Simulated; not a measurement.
# Nb2S2C, PBE: a self-consistent calculation at fixed positions

Program: an electronic-structure code (development build), plane waves with its own PAW datasets. The cell is strained, with displaced atoms. It was generated, and needn't be a real material.

## Input

Lengths are in Å, energies in eV and positions fractional. Keys for the starting density, mixing and convergence are left out.

```yaml
crystal:
  lattice:
    - [1.672781, 2.916197, 0.016037]
    - [-1.681254, 2.921089, 0.013152]
    - [0.010306, -1.90207, 8.628596]
  atoms:
    - { symbol: Nb, position: [0.367151, 0.403724, 0.126821] }
    - { symbol: Nb, position: [0.578369, 0.618438, 0.864722] }
    - { symbol: S, position: [0.219456, 0.249918, 0.688908] }
    - { symbol: S, position: [0.79444, 0.792243, 0.296292] }
    - { symbol: C, position: [0.993412, 0.981625, 0.00315] }
kpoints:
  mp_grid: { grid: [6, 6, 2], shift: [0.0, 0.5, 0.0] }
magnetization:
  spin_polarized: true
scf:
  occupations: { method: methfessel_paxton, width: 0.0228 }
hamiltonian:
  pseudopotentials: { kind: paw }
  xc: pbe
basis:
  ecutwfc: 420
```

## Result

- Free energy: -11163.4576 eV per cell, -2232.6915 eV per atom (its zero depends on the PAW datasets)
- Energy extrapolated to zero smearing: -11163.4575 eV per cell
- Valence electrons: 42
- k-points at the start of the run: 36
- Spin: collinear, with every site's spin moment under 0.01 μB

Electrons near each atom are the smooth valence density's integral over a sphere (radii in Å: Nb 1.40, S 1.32, C 1.06). The spheres may overlap, only waves up to 11 Å⁻¹ are summed, and the values aren't ionic charges.

| Atom | Electrons |
|---|---|
| Nb 1 | 11.74 |
| Nb 2 | 11.59 |
| S 3 | 5.46 |
| S 4 | 5.51 |
| C 5 | 3.98 |

Long-wave Fourier components of the smooth valence density, as its integral over the cell times exp(-iG·r), in electrons:

| h k l | d, Å | Re | Im |
|---|---|---|---|
| 0 0 1 | 8.638 | 16.2 | 0.18 |
| 0 0 2 | 4.319 | -4.47 | -0.78 |
| 1 1 -1 | 2.897 | -5.07 | -0.10 |
| 0 1 0 | 2.895 | -7.19 | 0.90 |
| 1 0 0 | 2.889 | -6.62 | -1.71 |
| 0 0 3 | 2.879 | -3.73 | -0.39 |
| 1 1 0 | 2.853 | 0.76 | 1.49 |
| 0 1 -1 | 2.839 | -3.33 | 1.23 |
| 1 0 -1 | 2.830 | -3.53 | 0.41 |
| 0 1 1 | 2.659 | -5.74 | 0.39 |
| 1 0 1 | 2.657 | -5.68 | -2.25 |
| 1 1 -2 | 2.651 | -5.61 | -1.22 |
| 1 1 1 | 2.554 | 13.9 | 1.25 |
| 0 1 -2 | 2.535 | 11.1 | -1.02 |

This state isn't known to be the ground state.
